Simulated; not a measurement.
# Br6Rh2, PBE: a self-consistent calculation at fixed positions

Program: an electronic-structure code (development build), plane waves with its own PAW datasets. The cell is a known structure type with other elements put in, at an estimated volume. It was generated, and needn't be a real material.

## Input

Lengths are in Å, energies in eV and positions fractional. Keys for the starting density, mixing and convergence are left out.

```yaml
crystal:
  lattice:
    - [3.104121, 5.37352, 0.0]
    - [3.104121, -5.37352, 0.0]
    - [2.069139, 0.0, -5.941746]
  atoms:
    - { symbol: Br, position: [0.226, 0.226, 0.781] }
    - { symbol: Br, position: [0.774, 0.774, 0.219] }
    - { symbol: Br, position: [0.425, 0.075, 0.219] }
    - { symbol: Br, position: [0.925, 0.575, 0.781] }
    - { symbol: Br, position: [0.575, 0.925, 0.781] }
    - { symbol: Br, position: [0.075, 0.425, 0.219] }
    - { symbol: Rh, position: [0.167, 0.833, 0.0] }
    - { symbol: Rh, position: [0.833, 0.167, 0.0] }
kpoints:
  mp_grid: { grid: [4, 4, 3], shift: [0.5, 0.5, 0.5] }
magnetization:
  spin_polarized: false
scf:
  occupations: { method: fermi_dirac, width: 0.0213 }
  lower_state_search: "off"
hamiltonian:
  pseudopotentials: { kind: paw }
  xc: pbe
basis:
  ecutwfc: 420
```

## Result

- Free energy: -29507.6344 eV per cell, -3688.4543 eV per atom (its zero depends on the PAW datasets)
- Energy extrapolated to zero smearing: -29507.6344 eV per cell
- Valence electrons: 76
- k-points at the start of the run: 16
- Spin: not polarised

Electrons near each atom are the smooth valence density's integral over a sphere (radii in Å: Br 1.40, Rh 1.40). The spheres may overlap, only waves up to 11 Å⁻¹ are summed, and the values aren't ionic charges.

| Atom | Electrons |
|---|---|
| Br 1 | 6.21 |
| Br 2 | 6.21 |
| Br 3 | 6.22 |
| Br 4 | 6.22 |
| Br 5 | 6.22 |
| Br 6 | 6.22 |
| Rh 7 | 16.63 |
| Rh 8 | 16.63 |

Long-wave Fourier components of the smooth valence density, as its integral over the cell times exp(-iG·r), in electrons:

| h k l | d, Å | Re | Im |
|---|---|---|---|
| 0 0 1 | 5.942 | 36.2 | 0.00 |
| 1 -1 0 | 5.373 | -16.4 | 0.00 |
| 0 1 0 | 5.147 | 15.7 | 0.00 |
| 1 0 0 | 5.147 | 15.7 | 0.00 |
| 0 1 1 | 4.603 | 14.6 | 0.00 |
| 1 0 1 | 4.603 | 14.6 | 0.00 |
| 1 -1 1 | 3.985 | -13.1 | 0.00 |
| 1 -1 -1 | 3.985 | -13.1 | 0.00 |
| 0 1 -1 | 3.431 | 11.3 | 0.00 |
| 1 0 -1 | 3.431 | 11.3 | 0.00 |
| 1 1 1 | 3.058 | 20.1 | 0.00 |
| 1 -2 0 | 3.057 | -20.8 | 0.00 |
| 2 -1 0 | 3.057 | -20.8 | 0.00 |
| 0 1 2 | 2.971 | 9.86 | 0.00 |

This state isn't known to be the ground state.
